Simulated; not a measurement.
# Zn5Ca10N10, RPBE: a self-consistent calculation at fixed positions

Program: an electronic-structure code (development build), plane waves with its own PAW datasets. The cell is a slab in vacuum. It was generated, and needn't be a real material.

## Input

Lengths are in Å, energies in eV and positions fractional. Keys for the starting density, mixing and convergence are left out.

```yaml
crystal:
  lattice:
    - [3.460076, 0.0, 0.0]
    - [0.052041, 3.521968, 0.0]
    - [0.0, 0.0, 46.14876593]
  atoms:
    - { symbol: Zn, position: [0.059946, 0.096597, 0.18418694] }
    - { symbol: Zn, position: [0.558904, 0.705016, 0.31982289] }
    - { symbol: Zn, position: [0.048338, 0.330814, 0.45216652] }
    - { symbol: Zn, position: [0.528677, 0.942228, 0.58615423] }
    - { symbol: Zn, position: [0.03579, 0.563459, 0.72065737] }
    - { symbol: Ca, position: [0.566664, 0.622223, 0.22986926] }
    - { symbol: Ca, position: [0.055982, 0.237129, 0.36326884] }
    - { symbol: Ca, position: [0.54674, 0.877527, 0.49678537] }
    - { symbol: Ca, position: [0.026401, 0.489343, 0.6314556] }
    - { symbol: Ca, position: [0.519755, 0.105729, 0.76543578] }
    - { symbol: Ca, position: [0.066335, 0.173931, 0.27446889] }
    - { symbol: Ca, position: [0.54785, 0.796136, 0.40961864] }
    - { symbol: Ca, position: [0.033297, 0.408951, 0.54324294] }
    - { symbol: Ca, position: [0.523057, 0.013339, 0.6778739] }
    - { symbol: Ca, position: [0.017134, 0.635458, 0.81128601] }
    - { symbol: "N", position: [0.554216, 0.675992, 0.28027912] }
    - { symbol: "N", position: [0.039458, 0.288641, 0.41359515] }
    - { symbol: "N", position: [0.538839, 0.903495, 0.54763966] }
    - { symbol: "N", position: [0.025162, 0.519364, 0.68117124] }
    - { symbol: "N", position: [0.501499, 0.13745, 0.81581306] }
    - { symbol: "N", position: [0.0624, 0.129088, 0.2233857] }
    - { symbol: "N", position: [0.566195, 0.74427, 0.35849284] }
    - { symbol: "N", position: [0.04323, 0.347507, 0.49128258] }
    - { symbol: "N", position: [0.536542, 0.962089, 0.62563869] }
    - { symbol: "N", position: [0.017556, 0.59751, 0.75883694] }
kpoints:
  mp_grid: { grid: [5, 5, 1], shift: [0.0, 0.0, 0.0] }
magnetization:
  spin_polarized: false
scf:
  occupations: { method: fermi_dirac }
  lower_state_search: "off"
hamiltonian:
  pseudopotentials: { kind: paw }
  xc: rpbe
efield:
  axis: 3
  dipole_correction: true
  amplitude: 0.062
basis:
  ecutwfc: 420
```

## Result

- Free energy: -38701.4955 eV per cell, -1548.0598 eV per atom (its zero depends on the PAW datasets)
- Energy extrapolated to zero smearing: -38701.4014 eV per cell
- Valence electrons: 210
- k-points at the start of the run: 13
- Spin: not polarised

Electrons near each atom are the smooth valence density's integral over a sphere (radii in Å: Zn 1.40, Ca 1.40, N 1.02). The spheres may overlap, only waves up to 11 Å⁻¹ are summed, and the values aren't ionic charges.

| Atom | Electrons |
|---|---|
| Zn 1 | 11.37 |
| Zn 2 | 12.12 |
| Zn 3 | 12.19 |
| Zn 4 | 12.15 |
| Zn 5 | 12.19 |
| Ca 6 | 8.69 |
| Ca 7 | 8.70 |
| Ca 8 | 8.70 |
| Ca 9 | 8.71 |
| Ca 10 | 8.72 |
| Ca 11 | 8.70 |
| Ca 12 | 8.69 |
| Ca 13 | 8.68 |
| Ca 14 | 8.68 |
| Ca 15 | 8.62 |
| N 16 | 4.88 |
| N 17 | 4.91 |
| N 18 | 4.91 |
| N 19 | 4.88 |
| N 20 | 4.61 |
| N 21 | 4.87 |
| N 22 | 4.90 |
| N 23 | 4.88 |
| N 24 | 4.86 |
| N 25 | 4.89 |

Long-wave Fourier components of the smooth valence density, as the integral over the cell of the density times exp(-iG·r), in electrons:

| h k l | d, Å | Re | Im |
|---|---|---|---|
| 0 0 1 | 46.149 | -85.9 | 0.41 |
| 0 0 2 | 23.074 | -43.5 | 0.69 |
| 0 0 3 | 15.383 | -1.09 | -0.62 |
| 0 0 4 | 11.537 | 20.7 | 0.00 |
| 0 0 5 | 9.230 | 17.9 | -0.30 |
| 0 0 6 | 7.691 | 0.82 | -0.55 |
| 0 0 7 | 6.593 | -10.1 | 0.43 |
| 0 0 8 | 5.769 | -13.4 | 1.90 |
| 0 0 9 | 5.128 | -0.72 | -0.89 |
| 0 0 10 | 4.615 | 7.39 | -1.18 |
| 0 0 11 | 4.195 | 9.96 | -0.81 |
| 0 0 12 | 3.846 | 2.67 | -0.41 |
| 0 0 13 | 3.550 | -7.71 | 2.17 |
| 0 1 0 | 3.522 | 1.43 | 2.25 |

This state isn't known to be the ground state.
